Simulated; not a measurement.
# SrPt3Co2, PBE: a self-consistent calculation at fixed positions

Program: an electronic-structure code (development build), plane waves with its own PAW datasets. The cell is a known structure type with other elements put in, at an estimated volume. It was generated, and needn't be a real material.

## Input

Lengths are in Å, energies in eV and positions fractional. Keys for the starting density, mixing and convergence are left out.

```yaml
crystal:
  lattice:
    - [5.550663, 0.0, 0.0]
    - [-2.775332, 4.80702, 0.0]
    - [0.0, 0.0, 3.816724]
  atoms:
    - { symbol: Sr, position: [0.0, 0.0, 0.0] }
    - { symbol: Pt, position: [0.5, 0.0, 0.5] }
    - { symbol: Pt, position: [0.5, 0.5, 0.5] }
    - { symbol: Pt, position: [0.0, 0.5, 0.5] }
    - { symbol: Co, position: [0.66667, 0.33333, 0.0] }
    - { symbol: Co, position: [0.33333, 0.66667, 0.0] }
kpoints:
  mp_grid: { grid: [4, 4, 5], shift: [0.0, 0.0, 0.0] }
magnetization:
  spin_polarized: false
scf:
  occupations: { method: gaussian, width: 0.0307 }
  lower_state_search: "off"
hamiltonian:
  pseudopotentials: { kind: paw }
  xc: pbe
basis:
  ecutwfc: 420
```

## Result

- Free energy: -51366.7465 eV per cell, -8561.1244 eV per atom (its zero depends on the PAW datasets)
- Energy extrapolated to zero smearing: -51366.7425 eV per cell
- Valence electrons: 98
- k-points at the start of the run: 12
- Spin: not polarised

Electrons near each atom are the smooth valence density's integral over a sphere (radii in Å: Sr 1.40, Pt 1.40, Co 1.39). The spheres may overlap, only waves up to 11 Å⁻¹ are summed, and the values aren't ionic charges.

| Atom | Electrons |
|---|---|
| Sr 1 | 8.09 |
| Pt 2 | 17.13 |
| Pt 3 | 17.13 |
| Pt 4 | 17.13 |
| Co 5 | 17.00 |
| Co 6 | 17.00 |

Long-wave Fourier components of the smooth valence density, as its integral over the cell times exp(-iG·r), in electrons:

| h k l | d, Å | Re | Im |
|---|---|---|---|
| 0 1 0 | 4.807 | -22.5 | 0.00 |
| 1 0 0 | 4.807 | -22.5 | 0.00 |
| 1 -1 0 | 4.807 | -22.5 | 0.00 |
| 0 0 1 | 3.817 | -5.09 | 0.00 |
| 0 1 1 | 2.989 | 2.81 | 0.00 |
| 0 1 -1 | 2.989 | 2.81 | 0.00 |
| 1 0 1 | 2.989 | 2.81 | 0.00 |
| 1 0 -1 | 2.989 | 2.81 | 0.00 |
| 1 -1 1 | 2.989 | 2.81 | 0.00 |
| 1 -1 -1 | 2.989 | 2.81 | 0.00 |
| 1 1 0 | 2.775 | 18.2 | 0.00 |
| 1 -2 0 | 2.775 | 18.2 | 0.00 |
| 2 -1 0 | 2.775 | 18.2 | 0.00 |
| 0 2 0 | 2.404 | 17.6 | 0.00 |

This state isn't known to be the ground state.
